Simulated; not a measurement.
# Ir3As, a composed functional: a self-consistent calculation at fixed positions

Program: an electronic-structure code (development build), plane waves with its own PAW datasets. The cell is a known structure type with other elements put in, at an estimated volume. It was generated, and needn't be a real material.

## Input

Lengths are in Å, energies in eV and positions fractional. Keys for the starting density, mixing and convergence are left out.

```yaml
crystal:
  lattice:
    - [4.01479941, 0.0, 0.0]
    - [0.0, 4.01479941, 0.0]
    - [0.0, 0.0, 4.01479941]
  atoms:
    - { symbol: Ir, position: [0.0, 0.5, 0.5], spin: 1.0 }
    - { symbol: Ir, position: [0.5, 0.0, 0.5], spin: 1.0 }
    - { symbol: Ir, position: [0.5, 0.5, 0.0], spin: 1.0 }
    - { symbol: As, position: [0.0, 0.0, 0.0], spin: 0.0 }
kpoints:
  mp_grid: { grid: [3, 3, 3], shift: [0, 0, 0] }
magnetization:
  spin_polarized: true
scf:
  occupations: { method: gaussian, width: 0.0117 }
hamiltonian:
  pseudopotentials: { kind: paw }
  xc: { exchange: pbesol, correlation: pbesol, exx: { coeff: 0.379 } }
basis:
  ecutwfc: 420
```

## Result

The hybrid ran on the mesh above. Its free energy and density were then corrected to a 5×5×5 mesh, by adding the change that a PBEsol run showed between the two meshes.

- Free energy: -40396.5452 eV per cell, -10099.1363 eV per atom (its zero depends on the PAW datasets)
- Valence electrons: 66
- k-points at the start of the run: 4
- Spin: collinear, with every site's spin moment under 0.01 μB

Electrons near each atom are the smooth valence density's integral over a sphere (radii in Å: Ir 1.40, As 1.40). The spheres may overlap, only waves up to 11 Å⁻¹ are summed, and the values aren't ionic charges.

| Atom | Electrons |
|---|---|
| Ir 1 | 15.90 |
| Ir 2 | 15.90 |
| Ir 3 | 15.90 |
| As 4 | 13.85 |

Long-wave Fourier components of the smooth valence density, as its integral over the cell times exp(-iG·r), in electrons:

| h k l | d, Å | Re | Im |
|---|---|---|---|
| 0 0 1 | 4.015 | -0.84 | 0.00 |
| 0 1 0 | 4.015 | -0.84 | 0.00 |
| 1 0 0 | 4.015 | -0.84 | 0.00 |
| 0 1 1 | 2.839 | 0.16 | 0.00 |
| 0 1 -1 | 2.839 | 0.16 | 0.00 |
| 1 0 1 | 2.839 | 0.16 | 0.00 |
| 1 0 -1 | 2.839 | 0.16 | 0.00 |
| 1 1 0 | 2.839 | 0.16 | 0.00 |
| 1 -1 0 | 2.839 | 0.16 | 0.00 |
| 1 1 1 | 2.318 | 29.8 | 0.00 |
| 1 1 -1 | 2.318 | 29.8 | 0.00 |
| 1 -1 1 | 2.318 | 29.8 | 0.00 |
| 1 -1 -1 | 2.318 | 29.8 | 0.00 |
| 0 0 2 | 2.007 | 24.3 | 0.00 |

This state isn't known to be the ground state.
